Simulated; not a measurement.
# Th4Ga8, r2SCAN: a self-consistent calculation at fixed positions

Program: an electronic-structure code (development build), plane waves with its own PAW datasets. The cell is strained, with displaced atoms. It was generated, and needn't be a real material.

## Input

Lengths are in Å, energies in eV and positions fractional. Keys for the starting density, mixing and convergence are left out.

```yaml
crystal:
  lattice:
    - [-2.158637, 2.235367, 7.439619]
    - [4.319715, -0.04088, 0.012515]
    - [-0.081761, 8.789513, 0.020278]
  atoms:
    - { symbol: Th, position: [0.014193, 0.051039, 0.984354] }
    - { symbol: Th, position: [0.011694, 0.99038, 0.509072] }
    - { symbol: Th, position: [0.486975, 0.270477, 0.62714] }
    - { symbol: Th, position: [0.498445, 0.237777, 0.088569] }
    - { symbol: Ga, position: [0.871068, 0.421203, 0.288879] }
    - { symbol: Ga, position: [0.832568, 0.408574, 0.78565] }
    - { symbol: Ga, position: [0.346925, 0.667419, 0.916344] }
    - { symbol: Ga, position: [0.337821, 0.626311, 0.399558] }
    - { symbol: Ga, position: [0.657517, 0.867419, 0.305302] }
    - { symbol: Ga, position: [0.639633, 0.799725, 0.842477] }
    - { symbol: Ga, position: [0.178574, 0.653863, 0.228947] }
    - { symbol: Ga, position: [0.207766, 0.590609, 0.697609] }
kpoints:
  mp_grid: { grid: [3, 4, 2], shift: [0.0, 0.5, 0.5] }
magnetization:
  spin_polarized: false
scf:
  occupations: { method: fermi_dirac }
  lower_state_search: "off"
hamiltonian:
  pseudopotentials: { kind: paw }
  xc: r2scan
basis:
  ecutwfc: 500
```

## Result

- Free energy: -83306.6930 eV per cell, -6942.2244 eV per atom (its zero depends on the PAW datasets)
- Energy extrapolated to zero smearing: -83306.6445 eV per cell
- Valence electrons: 152
- k-points at the start of the run: 12
- Spin: not polarised

Electrons near each atom are the smooth valence density's integral over a sphere (radii in Å: Th 1.40, Ga 1.40). The spheres may overlap, only waves up to 11 Å⁻¹ are summed, and the values aren't ionic charges.

| Atom | Electrons |
|---|---|
| Th 1 | 8.38 |
| Th 2 | 8.42 |
| Th 3 | 8.45 |
| Th 4 | 8.47 |
| Ga 5 | 12.14 |
| Ga 6 | 12.16 |
| Ga 7 | 12.49 |
| Ga 8 | 12.35 |
| Ga 9 | 12.10 |
| Ga 10 | 12.44 |
| Ga 11 | 12.39 |
| Ga 12 | 12.29 |

Long-wave Fourier components of the smooth valence density, as its integral over the cell times exp(-iG·r), in electrons:

| h k l | d, Å | Re | Im |
|---|---|---|---|
| 0 0 1 | 8.418 | 2.20 | 0.65 |
| 1 0 0 | 7.441 | -4.95 | -6.59 |
| 1 0 1 | 6.594 | -5.51 | -0.43 |
| 1 0 -1 | 4.918 | -4.55 | 8.25 |
| 1 0 2 | 4.220 | -19.4 | -21.0 |
| 0 0 2 | 4.209 | -26.2 | 24.6 |
| 0 1 0 | 4.154 | -23.5 | 24.1 |
| 1 -1 0 | 4.141 | -23.3 | 27.7 |
| 1 -1 1 | 3.871 | 1.26 | 7.01 |
| 2 0 1 | 3.834 | 0.88 | -3.53 |
| 0 1 1 | 3.820 | 7.56 | -3.31 |
| 2 0 0 | 3.720 | -13.4 | 4.39 |
| 0 1 -1 | 3.638 | -0.21 | 5.04 |
| 1 -1 -1 | 3.579 | -0.13 | -6.38 |

This state isn't known to be the ground state.
